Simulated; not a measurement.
# Fe2Se4, r2SCAN with spin-orbit coupling: a self-consistent calculation at fixed positions

Program: an electronic-structure code (development build), plane waves with its own PAW datasets. The cell is strained, with displaced atoms. It was generated, and needn't be a real material.

## Input

Lengths are in Å, energies in eV and positions fractional. Keys for the starting density, mixing and convergence are left out.

```yaml
crystal:
  lattice:
    - [4.863934, 0.068876, -0.008982]
    - [0.083178, 5.653912, -0.038461]
    - [-0.006721, -0.023828, 3.655924]
  atoms:
    - { symbol: Fe, position: [0.957764, 0.966474, 0.973961] }
    - { symbol: Fe, position: [0.541972, 0.480442, 0.495981] }
    - { symbol: Se, position: [0.275378, 0.380715, 0.011436] }
    - { symbol: Se, position: [0.720167, 0.630126, 0.935785] }
    - { symbol: Se, position: [0.729174, 0.142547, 0.359797] }
    - { symbol: Se, position: [0.283565, 0.911252, 0.502475] }
kpoints:
  mp_grid: { grid: [4, 3, 5], shift: [0.5, 0.0, 0.5] }
magnetization:
  noncollinear: true
  spin_orbit: true
scf:
  occupations: { method: fermi_dirac }
hamiltonian:
  pseudopotentials: { kind: paw_fr }
  xc: r2scan
basis:
  ecutwfc: 500
```

## Result

- Free energy: -30866.7084 eV per cell, -5144.4514 eV per atom (its zero depends on the PAW datasets)
- Energy extrapolated to zero smearing: -30866.6680 eV per cell
- Valence electrons: 96
- k-points at the start of the run: 30
- Spin: spinor wavefunctions, with every site's spin moment under 0.01 μB

Electrons near each atom are the smooth valence density's integral over a sphere (radii in Å: Fe 1.40, Se 1.40). The spheres may overlap, only waves up to 11 Å⁻¹ are summed, and the values aren't ionic charges.

| Atom | Electrons |
|---|---|
| Fe 1 | 16.34 |
| Fe 2 | 16.83 |
| Se 3 | 15.19 |
| Se 4 | 15.60 |
| Se 5 | 15.57 |
| Se 6 | 15.09 |

Long-wave Fourier components of the smooth valence density, as its integral over the cell times exp(-iG·r), in electrons:

| h k l | d, Å | Re | Im |
|---|---|---|---|
| 0 1 0 | 5.652 | 0.56 | -1.60 |
| 1 0 0 | 4.862 | -9.24 | 7.36 |
| 1 1 0 | 3.740 | 22.6 | 1.72 |
| 0 0 1 | 3.656 | 3.22 | -3.50 |
| 1 -1 0 | 3.635 | 25.3 | -5.59 |
| 0 1 -1 | 3.088 | 4.89 | 8.79 |
| 0 1 1 | 3.051 | -16.5 | -2.07 |
| 1 0 -1 | 2.927 | 18.3 | 0.41 |
| 1 0 1 | 2.917 | 24.3 | 5.16 |
| 0 2 0 | 2.826 | 23.3 | 6.49 |
| 1 1 -1 | 2.629 | -28.4 | 17.8 |
| 1 1 1 | 2.599 | -11.1 | 6.00 |
| 1 -1 1 | 2.585 | 34.3 | 20.0 |
| 1 -1 -1 | 2.570 | 21.5 | -0.88 |

A later search on this cell and these settings reached a lower state, so the state above isn't the ground state.
